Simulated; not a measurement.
# Ge2Ag2Ba, a composed functional: a self-consistent calculation at fixed positions

Program: an electronic-structure code (development build), plane waves with its own PAW datasets. The cell matches entry 7209360 of the Crystallography Open Database, at 0.976 times its volume per atom.

## Input

Lengths are in Å, energies in eV and positions fractional. Keys for the starting density, mixing and convergence are left out.

```yaml
crystal:
  lattice:
    - [0.0, 4.542267, 0.0]
    - [4.542267, 0.0, 0.0]
    - [2.271134, 2.271134, -5.300965]
  atoms:
    - { symbol: Ge, position: [0.38, 0.38, 0.24] }
    - { symbol: Ge, position: [0.62, 0.62, 0.76] }
    - { symbol: Ag, position: [0.75, 0.25, 0.5] }
    - { symbol: Ag, position: [0.25, 0.75, 0.5] }
    - { symbol: Ba, position: [0.0, 0.0, 0.0] }
kpoints:
  mp_grid: { grid: [3, 3, 2], shift: [0, 0, 0] }
magnetization:
  spin_polarized: false
scf:
  occupations: { method: fermi_dirac }
hamiltonian:
  pseudopotentials: { kind: paw }
  xc: { exchange: pbesol, correlation: pbesol, exx: { coeff: 0.222 } }
basis:
  ecutwfc: 420
```

## Result

The hybrid ran on the mesh above. Its free energy and density were then corrected to a 4×4×4 mesh, by adding the change that a PBEsol run showed between the two meshes.

- Free energy: -29502.5080 eV per cell, -5900.5016 eV per atom (its zero depends on the PAW datasets)
- Valence electrons: 76
- k-points at the start of the run: 8
- Spin: not polarised

Electrons near each atom are the smooth valence density's integral over a sphere (radii in Å: Ge 1.40, Ag 1.40, Ba 1.40). The spheres may overlap, only waves up to 11 Å⁻¹ are summed, and the values aren't ionic charges.

| Atom | Electrons |
|---|---|
| Ge 1 | 12.99 |
| Ge 2 | 12.99 |
| Ag 3 | 18.19 |
| Ag 4 | 18.19 |
| Ba 5 | 7.36 |

Long-wave Fourier components of the smooth valence density, as its integral over the cell times exp(-iG·r), in electrons:

| h k l | d, Å | Re | Im |
|---|---|---|---|
| 0 0 1 | 5.301 | -24.7 | 0.00 |
| 0 1 1 | 4.175 | -11.0 | 0.00 |
| 1 0 1 | 4.175 | -11.0 | 0.00 |
| 0 1 0 | 4.175 | -11.0 | 0.00 |
| 1 0 0 | 4.175 | -11.0 | 0.00 |
| 1 1 1 | 3.212 | -2.63 | 0.00 |
| 1 -1 0 | 3.212 | -2.63 | 0.00 |
| 0 1 2 | 2.789 | 14.7 | 0.00 |
| 0 1 -1 | 2.789 | 14.7 | 0.00 |
| 1 0 2 | 2.789 | 14.7 | 0.00 |
| 1 0 -1 | 2.789 | 14.7 | 0.00 |
| 1 1 2 | 2.747 | 27.6 | 0.00 |
| 1 1 0 | 2.747 | 27.6 | 0.00 |
| 1 -1 1 | 2.747 | 27.6 | 0.00 |

This state isn't known to be the ground state.
